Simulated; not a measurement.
# Cr4O8H4, r2SCAN +U: a self-consistent calculation at fixed positions

Program: an electronic-structure code (development build), plane waves with its own PAW datasets. The cell is a slab in vacuum. It was generated, and needn't be a real material.

## Input

Lengths are in Å, energies in eV and positions fractional. Keys for the starting density, mixing and convergence are left out.

```yaml
crystal:
  lattice:
    - [4.393334, 0.0, 0.0]
    - [-0.043087, 3.109444, 0.0]
    - [0.0, 0.0, 25.77822643]
  atoms:
    - { symbol: Cr, position: [0.22509, 0.996831, 0.3487925] }
    - { symbol: Cr, position: [0.263977, 0.051225, 0.54521339] }
    - { symbol: Cr, position: [0.748991, 0.51141, 0.44299954] }
    - { symbol: Cr, position: [0.749873, 0.487858, 0.63952021] }
    - { symbol: O, position: [0.514294, 0.990113, 0.43042592] }
    - { symbol: O, position: [0.475446, 0.948724, 0.61465664] }
    - { symbol: O, position: [0.518545, 0.492575, 0.32973564] }
    - { symbol: O, position: [0.49723, 0.507128, 0.52365862] }
    - { symbol: O, position: [0.008021, 0.016982, 0.48112976] }
    - { symbol: O, position: [0.006353, 0.999642, 0.67026436] }
    - { symbol: O, position: [0.992539, 0.518908, 0.38754818] }
    - { symbol: O, position: [0.982207, 0.528721, 0.57691537] }
    - { symbol: H, position: [0.178646, 0.006031, 0.45311689] }
    - { symbol: H, position: [0.200586, 0.049552, 0.64365013] }
    - { symbol: H, position: [0.79429, 0.506792, 0.35019114] }
    - { symbol: H, position: [0.773301, 0.509567, 0.54937081] }
kpoints:
  mp_grid: { grid: [4, 6, 1], shift: [0.0, 0.5, 0.0] }
magnetization:
  spin_polarized: false
scf:
  occupations: { method: fermi_dirac }
  lower_state_search: "off"
hamiltonian:
  pseudopotentials: { kind: paw }
  xc: r2scan
  hubbard:
    projectors: all-electron-ortho-atomic
    sites: [{ species: Cr, l: d, u: 3.91, j: 0.68 }]
efield:
  axis: 3
  dipole_correction: true
  amplitude: 0.057
basis:
  ecutwfc: 500
```

## Result

- Free energy: -18126.6570 eV per cell, -1132.9161 eV per atom (its zero depends on the PAW datasets)
- Energy extrapolated to zero smearing: -18126.5072 eV per cell
- Valence electrons: 108
- k-points at the start of the run: 12
- Spin: not polarised

Electrons near each atom are the smooth valence density's integral over a sphere (radii in Å: Cr 1.40, O 0.95, H 0.66). The spheres may overlap, only waves up to 11 Å⁻¹ are summed, and the values aren't ionic charges.

| Atom | Electrons |
|---|---|
| Cr 1 | 13.11 |
| Cr 2 | 13.82 |
| Cr 3 | 14.15 |
| Cr 4 | 13.49 |
| O 5 | 5.72 |
| O 6 | 5.71 |
| O 7 | 5.65 |
| O 8 | 5.75 |
| O 9 | 5.86 |
| O 10 | 5.74 |
| O 11 | 5.83 |
| O 12 | 5.80 |
| H 13 | 0.91 |
| H 14 | 0.83 |
| H 15 | 0.67 |
| H 16 | 0.77 |

Eigenvalues of the Hubbard occupation matrices (for one spin):

- Cr 1 3d: 0.07 0.08 0.22 0.88 0.97
- Cr 2 3d: 0.12 0.20 0.28 0.61 0.94
- Cr 3 3d: 0.14 0.24 0.29 0.59 0.92
- Cr 4 3d: 0.11 0.17 0.25 0.69 0.94

Long-wave Fourier components of the smooth valence density, as its integral over the cell times exp(-iG·r), in electrons:

| h k l | d, Å | Re | Im |
|---|---|---|---|
| 0 0 1 | 25.778 | -83.7 | -1.12 |
| 0 0 2 | 12.889 | 29.8 | 0.38 |
| 0 0 3 | 8.593 | 14.7 | 1.62 |
| 0 0 4 | 6.445 | -24.3 | -2.30 |
| 0 0 5 | 5.156 | 6.46 | 0.28 |
| 1 0 0 | 4.393 | 1.42 | 0.77 |
| 1 0 1 | 4.330 | -8.90 | 3.40 |
| 1 0 -1 | 4.330 | 7.79 | -5.20 |
| 0 0 6 | 4.296 | 11.7 | 2.69 |
| 1 0 2 | 4.158 | 4.48 | -1.51 |
| 1 0 -2 | 4.158 | -7.13 | 2.67 |
| 1 0 3 | 3.911 | 11.7 | -3.35 |
| 1 0 -3 | 3.911 | -6.39 | 5.99 |
| 0 0 7 | 3.683 | -10.4 | -3.04 |

A later search on this cell and these settings reached a state 8.6 meV per atom lower, so the state above isn't the ground state.
